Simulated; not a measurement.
# AuTmSn, r2SCAN: a self-consistent calculation at fixed positions

Program: an electronic-structure code (development build), plane waves with its own PAW datasets. The cell is strained, with displaced atoms. It was generated, and needn't be a real material.

## Input

Lengths are in Å, energies in eV and positions fractional. Keys for the starting density, mixing and convergence are left out.

```yaml
crystal:
  lattice:
    - [-0.088194, 3.232999, 3.303954]
    - [3.091461, -0.060566, 3.276325]
    - [3.270321, 3.384232, -0.239426]
  atoms:
    - { symbol: Au, position: [0.289326, 0.245368, 0.232623] }
    - { symbol: Tm, position: [0.470799, 0.502437, 0.489055], spin: 2.0 }
    - { symbol: Sn, position: [0.973151, 0.986551, 0.036383] }
kpoints:
  mp_grid: { grid: [5, 5, 5], shift: [0.5, 0.0, 0.5] }
magnetization:
  spin_polarized: true
scf:
  occupations: { method: fermi_dirac, width: 0.0292 }
hamiltonian:
  pseudopotentials: { kind: paw }
  xc: r2scan
basis:
  ecutwfc: 500
```

## Result

- Free energy: -32126.9651 eV per cell, -10708.9884 eV per atom (its zero depends on the PAW datasets)
- Energy extrapolated to zero smearing: -32126.9576 eV per cell
- Valence electrons: 56
- k-points at the start of the run: 63
- Spin: collinear
- Total spin moment of the cell: about 1.7 μB

Electrons near each atom are the smooth valence density's integral over a sphere (radii in Å: Au 1.40, Tm 1.40, Sn 1.40). The spheres may overlap, only waves up to 11 Å⁻¹ are summed, and the values aren't ionic charges. The spin moments are the program's own, from other spheres that don't overlap.

| Atom | Electrons | Spin moment, μB |
|---|---|---|
| Au 1 | 18.15 | 0.00 |
| Tm 2 | 20.86 | 1.67 |
| Sn 3 | 12.38 | 0.00 |

Long-wave Fourier components of the smooth valence density, as its integral over the cell times exp(-iG·r), in electrons:

| h k l | d, Å | Re | Im |
|---|---|---|---|
| 0 0 1 | 4.052 | -6.61 | -17.9 |
| 1 0 0 | 3.820 | -11.2 | -15.2 |
| 0 1 0 | 3.769 | -7.47 | -12.8 |
| 1 1 1 | 3.688 | -5.80 | 9.76 |
| 1 1 0 | 3.397 | 12.6 | 7.85 |
| 1 0 1 | 3.333 | 12.3 | 5.41 |
| 0 1 1 | 3.217 | 12.5 | -2.05 |
| 0 1 -1 | 2.455 | 29.5 | 0.16 |
| 1 0 -1 | 2.434 | 28.4 | 0.85 |
| 1 1 2 | 2.343 | 27.7 | 2.68 |
| 2 1 1 | 2.310 | 26.2 | 3.46 |
| 1 -1 0 | 2.287 | 27.2 | 0.73 |
| 1 2 1 | 2.248 | 26.9 | 2.79 |
| 1 1 -1 | 2.124 | -9.77 | -5.84 |

This state isn't known to be the ground state. An open f shell has many self-consistent states, and a run often ends in a higher one.
